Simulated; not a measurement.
# GaMn3O, a composed functional: a self-consistent calculation at fixed positions

Program: an electronic-structure code (development build), plane waves with its own PAW datasets. The cell is a known structure type with other elements put in, at an estimated volume. It was generated, and needn't be a real material.

## Input

Lengths are in Å, energies in eV and positions fractional. Keys for the starting density, mixing and convergence are left out.

```yaml
crystal:
  lattice:
    - [3.87759169, 0.0, 0.0]
    - [0.0, 3.87759169, 0.0]
    - [0.0, 0.0, 3.87759169]
  atoms:
    - { symbol: Ga, position: [0.0, 0.0, 0.0] }
    - { symbol: Mn, position: [0.0, 0.5, 0.5], spin: 4.5 }
    - { symbol: Mn, position: [0.5, 0.0, 0.5], spin: 4.5 }
    - { symbol: Mn, position: [0.5, 0.5, 0.0], spin: 4.5 }
    - { symbol: O, position: [0.5, 0.5, 0.5] }
kpoints:
  mp_grid: { grid: [5, 5, 5], shift: [0, 0, 0] }
magnetization:
  spin_polarized: true
scf:
  occupations: { method: fermi_dirac }
hamiltonian:
  pseudopotentials: { kind: paw }
  xc:
    exchange: hjs_pbesol
    correlation: pbesol
    exx: { coeff: 0.168, omega: 0.278 }
basis:
  ecutwfc: 420
```

## Result

- Free energy: -15934.1630 eV per cell, -3186.8326 eV per atom (its zero depends on the PAW datasets)
- Energy extrapolated to zero smearing: -15934.1240 eV per cell
- Valence electrons: 64
- k-points at the start of the run: 10
- Spin: collinear
- Total spin moment of the cell: about 3.2 μB

Electrons near each atom are the smooth valence density's integral over a sphere (radii in Å: Ga 1.40, Mn 1.40, O 0.95). The spheres may overlap, only waves up to 11 Å⁻¹ are summed, and the values aren't ionic charges. The spin moments are the program's own, from other spheres that don't overlap.

| Atom | Electrons | Spin moment, μB |
|---|---|---|
| Ga 1 | 12.38 | -0.07 |
| Mn 2 | 14.91 | -3.16 |
| Mn 3 | 14.94 | 3.02 |
| Mn 4 | 14.94 | 3.02 |
| O 5 | 5.94 | 0.00 |

Long-wave Fourier components of the smooth valence density, as its integral over the cell times exp(-iG·r), in electrons:

| h k l | d, Å | Re | Im |
|---|---|---|---|
| 0 0 1 | 3.878 | -6.35 | 0.00 |
| 0 1 0 | 3.878 | -6.35 | 0.00 |
| 1 0 0 | 3.878 | -6.42 | 0.00 |
| 0 1 1 | 2.742 | 2.86 | 0.00 |
| 0 1 -1 | 2.742 | 2.86 | 0.00 |
| 1 0 1 | 2.742 | 2.88 | 0.00 |
| 1 0 -1 | 2.742 | 2.88 | 0.00 |
| 1 1 0 | 2.742 | 2.88 | 0.00 |
| 1 -1 0 | 2.742 | 2.88 | 0.00 |
| 1 1 1 | 2.239 | 29.2 | 0.00 |
| 1 1 -1 | 2.239 | 29.2 | 0.00 |
| 1 -1 1 | 2.239 | 29.2 | 0.00 |
| 1 -1 -1 | 2.239 | 29.2 | 0.00 |
| 0 0 2 | 1.939 | 31.5 | 0.00 |

This state isn't known to be the ground state.
